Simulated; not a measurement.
# Se6P2Cl6, PBEsol: a self-consistent calculation at fixed positions

Program: an electronic-structure code (development build), plane waves with its own PAW datasets. The cell is a known structure type with other elements put in, at an estimated volume. It was generated, and needn't be a real material.

## Input

Lengths are in Å, energies in eV and positions fractional. Keys for the starting density, mixing and convergence are left out.

```yaml
crystal:
  lattice:
    - [3.795065, 6.573244, 0.0]
    - [-3.795065, 6.573244, 0.0]
    - [0.0, 0.0, 7.092939]
  atoms:
    - { symbol: Se, position: [0.0, 0.0, 0.5] }
    - { symbol: Se, position: [0.5, 0.5, 0.0] }
    - { symbol: Se, position: [0.0, 0.5, 0.0] }
    - { symbol: Se, position: [0.5, 0.0, 0.0] }
    - { symbol: Se, position: [0.3333, 0.3334, 0.4935] }
    - { symbol: Se, position: [0.6667, 0.6666, 0.5065] }
    - { symbol: P, position: [0.3333, 0.3334, 0.8403] }
    - { symbol: P, position: [0.6667, 0.6666, 0.1597] }
    - { symbol: Cl, position: [0.1669, 0.1655, 0.3316] }
    - { symbol: Cl, position: [0.6676, 0.1669, 0.3316] }
    - { symbol: Cl, position: [0.1655, 0.6676, 0.3316] }
    - { symbol: Cl, position: [0.8331, 0.8345, 0.6684] }
    - { symbol: Cl, position: [0.3324, 0.8331, 0.6684] }
    - { symbol: Cl, position: [0.8345, 0.3324, 0.6684] }
kpoints:
  mp_grid: { grid: [3, 3, 3], shift: [0.0, 0.0, 0.5] }
magnetization:
  spin_polarized: false
scf:
  occupations: { method: gaussian, width: 0.0135 }
  lower_state_search: "off"
hamiltonian:
  pseudopotentials: { kind: paw }
  xc: pbesol
basis:
  ecutwfc: 420
```

## Result

- Free energy: -40385.2031 eV per cell, -2884.6574 eV per atom (its zero depends on the PAW datasets)
- Energy extrapolated to zero smearing: -40385.2015 eV per cell
- Valence electrons: 148
- k-points at the start of the run: 14
- Spin: not polarised

Electrons near each atom are the smooth valence density's integral over a sphere (radii in Å: Se 1.40, P 1.39, Cl 1.28). The spheres may overlap, only waves up to 11 Å⁻¹ are summed, and the values aren't ionic charges.

| Atom | Electrons |
|---|---|
| Se 1 | 14.76 |
| Se 2 | 14.82 |
| Se 3 | 14.82 |
| Se 4 | 14.82 |
| Se 5 | 14.76 |
| Se 6 | 14.76 |
| P 7 | 4.30 |
| P 8 | 4.30 |
| Cl 9 | 6.12 |
| Cl 10 | 6.12 |
| Cl 11 | 6.12 |
| Cl 12 | 6.12 |
| Cl 13 | 6.12 |
| Cl 14 | 6.12 |

Long-wave Fourier components of the smooth valence density, as its integral over the cell times exp(-iG·r), in electrons:

| h k l | d, Å | Re | Im |
|---|---|---|---|
| 0 0 1 | 7.093 | -13.2 | 0.00 |
| 0 1 0 | 6.573 | -12.4 | 0.00 |
| 1 0 0 | 6.573 | -12.4 | 0.00 |
| 1 1 0 | 6.573 | -12.4 | 0.00 |
| 0 1 1 | 4.821 | -22.0 | 0.00 |
| 0 1 -1 | 4.821 | -13.6 | 0.00 |
| 1 0 1 | 4.821 | -22.0 | 0.00 |
| 1 0 -1 | 4.821 | -13.6 | 0.00 |
| 1 1 1 | 4.821 | -13.6 | 0.00 |
| 1 1 -1 | 4.821 | -22.0 | 0.00 |
| 1 -1 0 | 3.795 | 20.0 | 0.00 |
| 1 2 0 | 3.795 | 20.0 | 0.00 |
| 2 1 0 | 3.795 | 20.0 | 0.00 |
| 0 0 2 | 3.546 | 56.0 | 0.00 |

This state isn't known to be the ground state.
